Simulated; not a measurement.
# NbN, r2SCAN: a self-consistent calculation at fixed positions

Program: an electronic-structure code (development build), plane waves with its own PAW datasets. The cell is a known structure type with other elements put in, at an estimated volume. It was generated, and needn't be a real material.

## Input

Lengths are in Å, energies in eV and positions fractional. Keys for the starting density, mixing and convergence are left out.

```yaml
crystal:
  lattice:
    - [0.0, 2.19185506, 2.19185506]
    - [2.19185506, 0.0, 2.19185506]
    - [2.19185506, 2.19185506, 0.0]
  atoms:
    - { symbol: Nb, position: [0.0, 0.0, 0.0], spin: 2.0 }
    - { symbol: "N", position: [0.5, 0.5, 0.5] }
kpoints:
  mp_grid: { grid: [7, 7, 7], shift: [0.0, 0.0, 0.0] }
magnetization:
  spin_polarized: true
scf:
  occupations: { method: gaussian, width: 0.0601 }
hamiltonian:
  pseudopotentials: { kind: paw }
  xc: r2scan
basis:
  ecutwfc: 500
```

## Result

- Free energy: -4950.6612 eV per cell, -2475.3306 eV per atom (its zero depends on the PAW datasets)
- Energy extrapolated to zero smearing: -4950.6601 eV per cell
- Valence electrons: 18
- k-points at the start of the run: 20
- Spin: collinear
- Total spin moment of the cell: about 0.1 μB

Electrons near each atom are the smooth valence density's integral over a sphere (radii in Å: Nb 1.40, N 1.02). The spheres may overlap, only waves up to 11 Å⁻¹ are summed, and the values aren't ionic charges. The spin moments are the program's own, from other spheres that don't overlap.

| Atom | Electrons | Spin moment, μB |
|---|---|---|
| Nb 1 | 11.77 | 0.05 |
| N 2 | 5.15 | 0.00 |

Long-wave Fourier components of the smooth valence density, as its integral over the cell times exp(-iG·r), in electrons:

| h k l | d, Å | Re | Im |
|---|---|---|---|
| 0 0 1 | 2.531 | 2.55 | 0.00 |
| 0 1 0 | 2.531 | 2.55 | 0.00 |
| 1 0 0 | 2.531 | 2.55 | 0.00 |
| 1 1 1 | 2.531 | 2.55 | 0.00 |
| 0 1 1 | 2.192 | 6.81 | 0.00 |
| 1 0 1 | 2.192 | 6.81 | 0.00 |
| 1 1 0 | 2.192 | 6.81 | 0.00 |
| 1 2 1 | 1.550 | 3.13 | 0.00 |
| 2 1 1 | 1.550 | 3.13 | 0.00 |
| 0 1 -1 | 1.550 | 3.13 | 0.00 |
| 1 0 -1 | 1.550 | 3.13 | 0.00 |
| 1 1 2 | 1.550 | 3.13 | 0.00 |
| 1 -1 0 | 1.550 | 3.13 | 0.00 |
| 0 1 2 | 1.322 | 0.41 | 0.00 |

This state isn't known to be the ground state.
